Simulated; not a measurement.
# Mg2B8Os6, r2SCAN: a self-consistent calculation at fixed positions

Program: an electronic-structure code (development build), plane waves with its own PAW datasets. The cell is disordered. It was generated, and needn't be a real material.

## Input

Lengths are in Å, energies in eV and positions fractional. Keys for the starting density, mixing and convergence are left out.

```yaml
crystal:
  lattice:
    - [5.357976, 0.142218, -3.439916]
    - [1.174729, 6.566013, -0.823677]
    - [1.090751, 0.122191, 4.501071]
  atoms:
    - { symbol: Mg, position: [0.068037, 0.140413, 0.652567] }
    - { symbol: Mg, position: [0.433252, 0.194219, 0.571335] }
    - { symbol: B, position: [0.110328, 0.406052, 0.922969] }
    - { symbol: B, position: [0.040999, 0.844762, 0.816125] }
    - { symbol: B, position: [0.770693, 0.319318, 0.769133] }
    - { symbol: B, position: [0.179288, 0.585285, 0.696676] }
    - { symbol: B, position: [0.206516, 0.628998, 0.094307] }
    - { symbol: B, position: [0.903253, 0.074874, 0.982005] }
    - { symbol: Os, position: [0.506886, 0.393415, 0.057379] }
    - { symbol: Os, position: [0.468806, 0.562845, 0.546912] }
    - { symbol: B, position: [0.149069, 0.449589, 0.332407] }
    - { symbol: B, position: [0.722594, 0.595461, 0.004351] }
    - { symbol: Os, position: [0.443054, 0.877701, 0.873206] }
    - { symbol: Os, position: [0.244723, 0.920985, 0.285998] }
    - { symbol: Os, position: [0.719631, 0.034662, 0.298017] }
    - { symbol: Os, position: [0.812572, 0.665205, 0.497617] }
kpoints:
  mp_grid: { grid: [3, 3, 4], shift: [0.5, 0.5, 0.5] }
magnetization:
  spin_polarized: false
scf:
  occupations: { method: gaussian, width: 0.0102 }
  lower_state_search: "off"
hamiltonian:
  pseudopotentials: { kind: paw }
  xc: r2scan
basis:
  ecutwfc: 500
```

## Result

- Free energy: -73478.4741 eV per cell, -4592.4046 eV per atom (its zero depends on the PAW datasets)
- Energy extrapolated to zero smearing: -73478.4737 eV per cell
- Valence electrons: 140
- k-points at the start of the run: 18
- Spin: not polarised

Electrons near each atom are the smooth valence density's integral over a sphere (radii in Å: Mg 1.40, B 1.15, Os 1.40). The spheres may overlap, only waves up to 11 Å⁻¹ are summed, and the values aren't ionic charges.

| Atom | Electrons |
|---|---|
| Mg 1 | 9.89 |
| Mg 2 | 9.87 |
| B 3 | 3.00 |
| B 4 | 3.12 |
| B 5 | 2.89 |
| B 6 | 3.43 |
| B 7 | 3.51 |
| B 8 | 2.97 |
| Os 9 | 15.23 |
| Os 10 | 15.72 |
| B 11 | 3.01 |
| B 12 | 2.89 |
| Os 13 | 15.15 |
| Os 14 | 15.23 |
| Os 15 | 15.02 |
| Os 16 | 15.05 |

Long-wave Fourier components of the smooth valence density, as its integral over the cell times exp(-iG·r), in electrons:

| h k l | d, Å | Re | Im |
|---|---|---|---|
| 0 1 0 | 6.530 | 6.13 | 7.61 |
| 1 0 0 | 5.858 | -27.5 | -4.35 |
| 1 1 0 | 4.968 | 9.97 | -4.49 |
| 0 0 1 | 4.378 | -15.4 | -1.32 |
| 1 0 -1 | 4.222 | -12.2 | -4.97 |
| 1 -1 0 | 3.932 | 9.26 | -6.31 |
| 1 1 -1 | 3.798 | -5.22 | 6.74 |
| 0 1 1 | 3.682 | 3.82 | -12.1 |
| 0 1 -1 | 3.592 | -0.77 | 3.92 |
| 1 -1 -1 | 3.338 | -9.97 | -1.75 |
| 0 2 0 | 3.265 | 14.3 | -4.73 |
| 1 2 0 | 3.182 | 9.45 | -16.0 |
| 1 0 1 | 3.064 | 0.55 | -3.87 |
| 2 1 0 | 2.938 | -22.9 | -15.8 |

This state isn't known to be the ground state.
